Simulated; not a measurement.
# YRbS2, PBE: a self-consistent calculation at fixed positions

Program: an electronic-structure code (development build), plane waves with its own PAW datasets. The cell matches entry 2105804 of the Crystallography Open Database, at 1.043 times its volume per atom.

## Input

Lengths are in Å, energies in eV and positions fractional. Keys for the starting density, mixing and convergence are left out.

```yaml
crystal:
  lattice:
    - [4.101195, 0.0, 0.0]
    - [-2.050598, 3.551746, 0.0]
    - [-2.050598, 1.183915, 7.715751]
  atoms:
    - { symbol: "Y", position: [0.5, 0.5, 0.5] }
    - { symbol: Rb, position: [0.0, 0.0, 0.0] }
    - { symbol: S, position: [0.2309, 0.7691, 0.6927] }
    - { symbol: S, position: [0.7691, 0.2309, 0.3073] }
kpoints:
  mp_grid: { grid: [5, 5, 3], shift: [0.0, 0.0, 0.0] }
magnetization:
  spin_polarized: false
scf:
  occupations: { method: fermi_dirac }
  lower_state_search: "off"
hamiltonian:
  pseudopotentials: { kind: paw }
  xc: pbe
basis:
  ecutwfc: 420
```

## Result

- Free energy: -8927.6687 eV per cell, -2231.9172 eV per atom (its zero depends on the PAW datasets)
- Energy extrapolated to zero smearing: -8927.6687 eV per cell
- Valence electrons: 32
- k-points at the start of the run: 24
- Spin: not polarised

Electrons near each atom are the smooth valence density's integral over a sphere (radii in Å: Y 1.40, Rb 1.40, S 1.32). The spheres may overlap, only waves up to 11 Å⁻¹ are summed, and the values aren't ionic charges.

| Atom | Electrons |
|---|---|
| Y 1 | 8.77 |
| Rb 2 | 7.47 |
| S 3 | 5.37 |
| S 4 | 5.37 |

Long-wave Fourier components of the smooth valence density, as its integral over the cell times exp(-iG·r), in electrons:

| h k l | d, Å | Re | Im |
|---|---|---|---|
| 0 0 1 | 7.716 | -5.59 | 0.00 |
| 0 0 2 | 3.858 | 6.27 | 0.00 |
| 0 1 0 | 3.511 | -0.25 | 0.00 |
| 1 -1 -1 | 3.511 | -0.25 | 0.00 |
| 1 0 0 | 3.511 | -0.25 | 0.00 |
| 0 1 1 | 3.396 | 4.39 | 0.00 |
| 1 0 -1 | 3.396 | 4.39 | 0.00 |
| 1 -1 0 | 3.396 | 4.39 | 0.00 |
| 0 1 -1 | 3.027 | 14.4 | 0.00 |
| 1 0 1 | 3.027 | 14.4 | 0.00 |
| 1 -1 -2 | 3.027 | 14.4 | 0.00 |
| 0 1 2 | 2.818 | 1.67 | 0.00 |
| 1 0 -2 | 2.818 | 1.67 | 0.00 |
| 1 -1 1 | 2.818 | 1.67 | 0.00 |

This state isn't known to be the ground state.
